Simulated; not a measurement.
# CoMn, r2SCAN: a self-consistent calculation at fixed positions

Program: an electronic-structure code (development build), plane waves with its own PAW datasets. The cell is a crystal's, with a point defect. It was generated, and needn't be a real material.

## Input

Lengths are in Å, energies in eV and positions fractional. Keys for the starting density, mixing and convergence are left out.

```yaml
crystal:
  lattice:
    - [2.959049, 0.032531, -0.030575]
    - [0.032531, 2.94256, 0.026511]
    - [-0.030575, 0.026511, 2.891964]
  atoms:
    - { symbol: Co, position: [0.530247, 0.479896, 0.518259] }
    - { symbol: Mn, position: [0.076429, 0.977084, 0.090955] }
kpoints:
  mp_grid: { grid: [6, 6, 6], shift: [0.0, 0.5, 0.0] }
magnetization:
  spin_polarized: false
scf:
  occupations: { method: methfessel_paxton, width: 0.032 }
  lower_state_search: "off"
hamiltonian:
  pseudopotentials: { kind: paw }
  xc: r2scan
basis:
  ecutwfc: 500
```

## Result

- Free energy: -9033.3949 eV per cell, -4516.6974 eV per atom (its zero depends on the PAW datasets)
- Energy extrapolated to zero smearing: -9033.3949 eV per cell
- Valence electrons: 32
- k-points at the start of the run: 108
- Spin: not polarised

Electrons near each atom are the smooth valence density's integral over a sphere (radii in Å: Co 1.39, Mn 1.40). The spheres may overlap, only waves up to 11 Å⁻¹ are summed, and the values aren't ionic charges.

| Atom | Electrons |
|---|---|
| Co 1 | 16.81 |
| Mn 2 | 14.67 |

Long-wave Fourier components of the smooth valence density, as its integral over the cell times exp(-iG·r), in electrons:

| h k l | d, Å | Re | Im |
|---|---|---|---|
| 1 0 0 | 2.958 | -3.17 | -2.42 |
| 0 1 0 | 2.942 | -2.23 | -0.10 |
| 0 0 1 | 2.891 | -3.78 | -4.11 |
| 1 1 0 | 2.110 | 17.3 | -3.22 |
| 1 0 -1 | 2.090 | 17.6 | -0.04 |
| 0 1 1 | 2.081 | 16.9 | -3.08 |
| 1 -1 0 | 2.063 | 15.5 | -7.52 |
| 1 0 1 | 2.046 | 13.0 | -9.49 |
| 0 1 -1 | 2.043 | 15.1 | 7.28 |
| 1 1 -1 | 1.706 | -2.14 | 1.03 |
| 1 1 1 | 1.703 | -4.22 | -3.44 |
| 1 -1 -1 | 1.702 | -1.83 | 1.30 |
| 1 -1 1 | 1.658 | -5.00 | -2.25 |
| 2 0 0 | 1.479 | 9.36 | -6.71 |

This state isn't known to be the ground state.
